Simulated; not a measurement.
# YS, r2SCAN: a self-consistent calculation at fixed positions

Program: an electronic-structure code (development build), plane waves with its own PAW datasets. The cell is a known structure type with other elements put in, then strained and with its atoms displaced. It was generated, and needn't be a real material.

## Input

Lengths are in Å, energies in eV and positions fractional. Keys for the starting density, mixing and convergence are left out.

```yaml
crystal:
  lattice:
    - [0.038773, 2.962747, 3.179129]
    - [3.010677, 0.04512, 3.172782]
    - [2.984335, 2.930058, 0.071462]
  atoms:
    - { symbol: "Y", position: [0.001751, 0.005722, 0.987421] }
    - { symbol: S, position: [0.514724, 0.493235, 0.512808] }
kpoints:
  mp_grid: { grid: [5, 5, 5], shift: [0.5, 0.0, 0.5] }
magnetization:
  spin_polarized: false
scf:
  occupations: { method: fermi_dirac }
  lower_state_search: "off"
hamiltonian:
  pseudopotentials: { kind: paw }
  xc: r2scan
basis:
  ecutwfc: 500
```

## Result

- Free energy: -4769.3421 eV per cell, -2384.6710 eV per atom (its zero depends on the PAW datasets)
- Energy extrapolated to zero smearing: -4769.3178 eV per cell
- Valence electrons: 17
- k-points at the start of the run: 63
- Spin: not polarised

Electrons near each atom are the smooth valence density's integral over a sphere (radii in Å: Y 1.40, S 1.32). The spheres may overlap, only waves up to 11 Å⁻¹ are summed, and the values aren't ionic charges.

| Atom | Electrons |
|---|---|
| Y 1 | 8.71 |
| S 2 | 5.32 |

Long-wave Fourier components of the smooth valence density, as its integral over the cell times exp(-iG·r), in electrons:

| h k l | d, Å | Re | Im |
|---|---|---|---|
| 1 1 1 | 3.534 | 2.78 | 0.66 |
| 1 0 0 | 3.475 | 2.73 | 0.25 |
| 0 1 0 | 3.465 | 2.71 | -0.37 |
| 0 0 1 | 3.427 | 2.68 | 0.75 |
| 1 1 0 | 3.139 | 8.32 | -0.40 |
| 0 1 1 | 2.978 | 7.72 | 0.12 |
| 1 0 1 | 2.923 | 7.48 | -0.09 |
| 1 2 1 | 2.183 | 4.52 | -0.12 |
| 2 1 1 | 2.167 | 4.39 | -0.18 |
| 1 0 -1 | 2.138 | 4.29 | -0.30 |
| 0 1 -1 | 2.112 | 4.12 | -0.23 |
| 1 1 2 | 2.090 | 3.98 | 0.14 |
| 1 -1 0 | 2.082 | 3.97 | -0.05 |
| 2 2 1 | 1.897 | 2.04 | 0.07 |

This state isn't known to be the ground state.
